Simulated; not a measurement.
# CAs, a composed functional: a self-consistent calculation at fixed positions

Program: an electronic-structure code (development build), plane waves with its own PAW datasets. The cell is a known structure type with other elements put in, at an estimated volume. It was generated, and needn't be a real material.

## Input

Lengths are in Å, energies in eV and positions fractional. Keys for the starting density, mixing and convergence are left out.

```yaml
crystal:
  lattice:
    - [0.0, 2.399269, 2.399269]
    - [2.399269, 0.0, 2.399269]
    - [2.399269, 2.399269, 0.0]
  atoms:
    - { symbol: C, position: [0.0, 0.0, 0.0] }
    - { symbol: As, position: [0.5, 0.5, 0.5] }
kpoints:
  mp_grid: { grid: [4, 4, 4], shift: [0, 0, 0] }
magnetization:
  spin_polarized: false
scf:
  occupations: { method: fermi_dirac }
hamiltonian:
  pseudopotentials: { kind: paw }
  xc: { preset: r2scan0, exx: 0.252 }
basis:
  ecutwfc: 500
```

## Result

The hybrid ran on the mesh above. Its free energy and density were then corrected to a 6×6×6 mesh, by adding the change that an r2SCAN run showed between the two meshes.

- Free energy: -5111.1690 eV per cell, -2555.5845 eV per atom (its zero depends on the PAW datasets)
- Valence electrons: 19
- k-points at the start of the run: 8
- Spin: not polarised

Electrons near each atom are the smooth valence density's integral over a sphere (radii in Å: C 1.06, As 1.40). The spheres may overlap, only waves up to 11 Å⁻¹ are summed, and the values aren't ionic charges.

| Atom | Electrons |
|---|---|
| C 1 | 3.39 |
| As 2 | 13.79 |

Long-wave Fourier components of the smooth valence density, as its integral over the cell times exp(-iG·r), in electrons:

| h k l | d, Å | Re | Im |
|---|---|---|---|
| 0 0 1 | 2.770 | -7.35 | 0.00 |
| 0 1 0 | 2.770 | -7.35 | 0.00 |
| 1 0 0 | 2.770 | -7.35 | 0.00 |
| 1 1 1 | 2.770 | -7.35 | 0.00 |
| 0 1 1 | 2.399 | 10.1 | 0.00 |
| 1 0 1 | 2.399 | 10.1 | 0.00 |
| 1 1 0 | 2.399 | 10.1 | 0.00 |
| 0 1 -1 | 1.696 | 6.59 | 0.00 |
| 1 0 -1 | 1.696 | 6.59 | 0.00 |
| 1 1 2 | 1.696 | 6.59 | 0.00 |
| 1 -1 0 | 1.696 | 6.59 | 0.00 |
| 1 2 1 | 1.696 | 6.59 | 0.00 |
| 2 1 1 | 1.696 | 6.59 | 0.00 |
| 0 1 2 | 1.447 | -4.59 | 0.00 |

This state isn't known to be the ground state.
